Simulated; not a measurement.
# Ni4CeZn, a composed functional: a self-consistent calculation at fixed positions

Program: an electronic-structure code (development build), plane waves with its own PAW datasets. The cell is disordered. It was generated, and needn't be a real material.

## Input

Lengths are in Å, energies in eV and positions fractional. Keys for the starting density, mixing and convergence are left out.

```yaml
crystal:
  lattice:
    - [4.530152, 0.082026, 1.132926]
    - [-0.131108, 4.347954, 0.517114]
    - [0.581533, -0.848415, 4.459617]
  atoms:
    - { symbol: Ni, position: [0.768417, 0.821037, 0.228569] }
    - { symbol: Ni, position: [0.32563, 0.551874, 0.961419] }
    - { symbol: Ni, position: [0.471778, 0.086265, 0.687081] }
    - { symbol: Ni, position: [0.263256, 0.960523, 0.317403] }
    - { symbol: Ce, position: [0.943438, 0.489584, 0.627028] }
    - { symbol: Zn, position: [0.650254, 0.322633, 0.222068] }
kpoints:
  mp_grid: { grid: [4, 4, 4], shift: [0.0, 0.5, 0.5] }
magnetization:
  spin_polarized: false
scf:
  occupations: { method: gaussian, width: 0.2794 }
  lower_state_search: "off"
hamiltonian:
  pseudopotentials: { kind: paw }
  xc:
    exchange: { pbe: { weight: 1.0, kappa: 1.134, mu: 0.2407 } }
    correlation: lda
basis:
  ecutwfc: 420
```

## Result

- Free energy: -33561.8199 eV per cell, -5593.6366 eV per atom (its zero depends on the PAW datasets)
- Energy extrapolated to zero smearing: -33561.7052 eV per cell
- Valence electrons: 96
- k-points at the start of the run: 32
- Spin: not polarised

Electrons near each atom are the smooth valence density's integral over a sphere (radii in Å: Ni 1.38, Ce 1.40, Zn 1.40). The spheres may overlap, only waves up to 11 Å⁻¹ are summed, and the values aren't ionic charges.

| Atom | Electrons |
|---|---|
| Ni 1 | 18.00 |
| Ni 2 | 17.87 |
| Ni 3 | 17.88 |
| Ni 4 | 17.96 |
| Ce 5 | 9.61 |
| Zn 6 | 11.91 |

Long-wave Fourier components of the smooth valence density, as its integral over the cell times exp(-iG·r), in electrons:

| h k l | d, Å | Re | Im |
|---|---|---|---|
| 0 1 0 | 4.364 | 8.68 | 5.46 |
| 1 0 0 | 4.359 | -21.0 | -6.08 |
| 0 0 1 | 4.261 | 1.45 | -16.1 |
| 1 0 1 | 3.804 | 7.38 | -10.2 |
| 0 1 -1 | 3.186 | -33.4 | 16.7 |
| 1 1 0 | 3.158 | -8.56 | 7.80 |
| 1 -1 0 | 3.015 | -8.16 | -12.9 |
| 0 1 1 | 2.928 | -5.73 | -3.61 |
| 1 -1 1 | 2.919 | 3.03 | 5.13 |
| 1 1 1 | 2.819 | 6.66 | 4.26 |
| 1 0 -1 | 2.614 | -14.4 | 3.63 |
| 1 1 -1 | 2.326 | 21.5 | 21.5 |
| 2 0 1 | 2.304 | -18.7 | 38.8 |
| 1 0 2 | 2.260 | 24.3 | -12.7 |

This state isn't known to be the ground state.
